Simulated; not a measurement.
# Mn4Cr8S16, r2SCAN: a self-consistent calculation at fixed positions

Program: an electronic-structure code (development build), plane waves with its own PAW datasets. The cell is a slab in vacuum. It was generated, and needn't be a real material.

## Input

Lengths are in Å, energies in eV and positions fractional. Keys for the starting density, mixing and convergence are left out.

```yaml
crystal:
  lattice:
    - [7.156959, 0.0, 0.0]
    - [-3.589888, 6.174475, 0.0]
    - [0.0, 0.0, 23.034073]
  atoms:
    - { symbol: Mn, position: [0.832843, 0.160818, 0.119483] }
    - { symbol: Mn, position: [0.536995, 0.500908, 0.38021] }
    - { symbol: Mn, position: [0.494396, 0.494268, 0.178102] }
    - { symbol: Mn, position: [0.151757, 0.807059, 0.436384] }
    - { symbol: Cr, position: [0.850465, 0.658152, 0.024772] }
    - { symbol: Cr, position: [0.489673, 0.958861, 0.283114] }
    - { symbol: Cr, position: [0.309662, 0.652559, 0.025106] }
    - { symbol: Cr, position: [0.015657, 0.983701, 0.275587] }
    - { symbol: Cr, position: [0.174907, 0.807199, 0.152198] }
    - { symbol: Cr, position: [0.855108, 0.131117, 0.411265] }
    - { symbol: Cr, position: [0.335967, 0.158399, 0.01822] }
    - { symbol: Cr, position: [0.009463, 0.457497, 0.275568] }
    - { symbol: S, position: [0.878, 0.685024, 0.22497] }
    - { symbol: S, position: [0.531219, 0.974061, 0.466091] }
    - { symbol: S, position: [0.038154, 0.997783, 0.089313] }
    - { symbol: S, position: [0.710361, 0.298778, 0.347948] }
    - { symbol: S, position: [0.503027, 0.508197, 0.079278] }
    - { symbol: S, position: [0.184355, 0.805616, 0.333218] }
    - { symbol: S, position: [0.033366, 0.531998, 0.087188] }
    - { symbol: S, position: [0.68133, 0.830961, 0.340342] }
    - { symbol: S, position: [0.330223, 0.678559, 0.210018] }
    - { symbol: S, position: [0.983982, 0.967994, 0.474156] }
    - { symbol: S, position: [0.492054, 0.996566, 0.086666] }
    - { symbol: S, position: [0.126517, 0.289959, 0.34799] }
    - { symbol: S, position: [0.316119, 0.116782, 0.218856] }
    - { symbol: S, position: [0.974832, 0.439911, 0.470335] }
    - { symbol: S, position: [0.827183, 0.151294, 0.22737] }
    - { symbol: S, position: [0.519782, 0.468904, 0.473858] }
kpoints:
  mp_grid: { grid: [3, 3, 1], shift: [0.0, 0.5, 0.0] }
magnetization:
  spin_polarized: false
scf:
  occupations: { method: fermi_dirac }
  lower_state_search: "off"
hamiltonian:
  pseudopotentials: { kind: paw }
  xc: r2scan
basis:
  ecutwfc: 500
```

## Result

- Free energy: -57158.7869 eV per cell, -2041.3852 eV per atom (its zero depends on the PAW datasets)
- Energy extrapolated to zero smearing: -57157.9466 eV per cell
- Valence electrons: 268
- k-points at the start of the run: 5
- Spin: not polarised

Electrons near each atom are the smooth valence density's integral over a sphere (radii in Å: Mn 1.40, Cr 1.40, S 1.32). The spheres may overlap, only waves up to 11 Å⁻¹ are summed, and the values aren't ionic charges.

| Atom | Electrons |
|---|---|
| Mn 1 | 14.35 |
| Mn 2 | 14.42 |
| Mn 3 | 14.29 |
| Mn 4 | 14.33 |
| Cr 5 | 12.88 |
| Cr 6 | 13.41 |
| Cr 7 | 13.06 |
| Cr 8 | 13.49 |
| Cr 9 | 13.55 |
| Cr 10 | 13.59 |
| Cr 11 | 12.84 |
| Cr 12 | 13.36 |
| S 13 | 5.43 |
| S 14 | 5.11 |
| S 15 | 5.32 |
| S 16 | 5.32 |
| S 17 | 5.37 |
| S 18 | 5.44 |
| S 19 | 5.55 |
| S 20 | 5.45 |
| S 21 | 5.54 |
| S 22 | 5.24 |
| S 23 | 5.38 |
| S 24 | 5.40 |
| S 25 | 5.41 |
| S 26 | 5.13 |
| S 27 | 5.47 |
| S 28 | 5.06 |

Long-wave Fourier components of the smooth valence density, as the integral over the cell of the density times exp(-iG·r), in electrons:

| h k l | d, Å | Re | Im |
|---|---|---|---|
| 0 0 1 | 23.034 | 11.2 | -164 |
| 0 0 2 | 11.517 | 7.29 | 1.35 |
| 0 0 3 | 7.678 | 15.5 | -48.7 |
| 1 -1 0 | 6.197 | -10.7 | -6.87 |
| 1 0 0 | 6.187 | 13.5 | -12.3 |
| 0 1 0 | 6.175 | 7.33 | 16.3 |
| 1 -1 1 | 5.984 | 4.81 | -1.12 |
| 1 -1 -1 | 5.984 | -2.05 | -20.3 |
| 1 0 1 | 5.975 | -11.7 | -27.0 |
| 1 0 -1 | 5.975 | -4.95 | -6.08 |
| 0 1 1 | 5.964 | -3.28 | -0.79 |
| 0 1 -1 | 5.964 | -16.4 | 15.8 |
| 0 0 4 | 5.758 | 16.5 | -4.74 |
| 1 -1 2 | 5.457 | 0.85 | -10.6 |

This state isn't known to be the ground state. Spin polarisation was switched off, and a magnetic state may lie much lower.
